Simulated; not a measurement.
# NaBr6SmCs2, revPBE: a self-consistent calculation at fixed positions

Program: an electronic-structure code (development build), plane waves with its own PAW datasets. The cell is a known structure type with other elements put in, at an estimated volume. It was generated, and needn't be a real material.

## Input

Lengths are in Å, energies in eV and positions fractional. Keys for the starting density, mixing and convergence are left out.

```yaml
crystal:
  lattice:
    - [0.0, 5.715448, 5.715448]
    - [5.715448, 0.0, 5.715448]
    - [5.715448, 5.715448, 0.0]
  atoms:
    - { symbol: Na, position: [0.5, 0.5, 0.5] }
    - { symbol: Br, position: [0.7554, 0.2446, 0.2446] }
    - { symbol: Br, position: [0.2446, 0.7554, 0.2446] }
    - { symbol: Br, position: [0.2446, 0.7554, 0.7554] }
    - { symbol: Br, position: [0.7554, 0.2446, 0.7554] }
    - { symbol: Br, position: [0.2446, 0.2446, 0.7554] }
    - { symbol: Br, position: [0.7554, 0.7554, 0.2446] }
    - { symbol: Sm, position: [0.0, 0.0, 0.0] }
    - { symbol: Cs, position: [0.25, 0.25, 0.25] }
    - { symbol: Cs, position: [0.75, 0.75, 0.75] }
kpoints:
  mp_grid: { grid: [3, 3, 3], shift: [0.0, 0.0, 0.0] }
magnetization:
  spin_polarized: false
scf:
  occupations: { method: methfessel_paxton, width: 0.2448 }
  lower_state_search: "off"
hamiltonian:
  pseudopotentials: { kind: paw }
  xc: revpbe
basis:
  ecutwfc: 420
```

## Result

- Free energy: -37834.8754 eV per cell, -3783.4875 eV per atom (its zero depends on the PAW datasets)
- Energy extrapolated to zero smearing: -37834.8514 eV per cell
- Valence electrons: 85
- k-points at the start of the run: 4
- Spin: not polarised

Electrons near each atom are the smooth valence density's integral over a sphere (radii in Å: Na 1.40, Br 1.40, Sm 1.40, Cs 1.40). The spheres may overlap, only waves up to 11 Å⁻¹ are summed, and the values aren't ionic charges.

| Atom | Electrons |
|---|---|
| Na 1 | 8.23 |
| Br 2 | 6.13 |
| Br 3 | 6.13 |
| Br 4 | 6.13 |
| Br 5 | 6.13 |
| Br 6 | 6.13 |
| Br 7 | 6.13 |
| Sm 8 | 13.68 |
| Cs 9 | 6.68 |
| Cs 10 | 6.68 |

Long-wave Fourier components of the smooth valence density, as its integral over the cell times exp(-iG·r), in electrons:

| h k l | d, Å | Re | Im |
|---|---|---|---|
| 0 0 1 | 6.600 | 6.61 | 0.00 |
| 0 1 0 | 6.600 | 6.61 | 0.00 |
| 1 0 0 | 6.600 | 6.61 | 0.00 |
| 1 1 1 | 6.600 | 6.61 | 0.00 |
| 0 1 1 | 5.715 | 19.4 | 0.00 |
| 1 0 1 | 5.715 | 19.4 | 0.00 |
| 1 1 0 | 5.715 | 19.4 | 0.00 |
| 0 1 -1 | 4.041 | 18.8 | 0.00 |
| 1 0 -1 | 4.041 | 18.8 | 0.00 |
| 1 1 2 | 4.041 | 18.8 | 0.00 |
| 1 2 1 | 4.041 | 18.8 | 0.00 |
| 1 -1 0 | 4.041 | 18.8 | 0.00 |
| 2 1 1 | 4.041 | 18.8 | 0.00 |
| 0 1 2 | 3.446 | 2.51 | 0.00 |

This state isn't known to be the ground state.
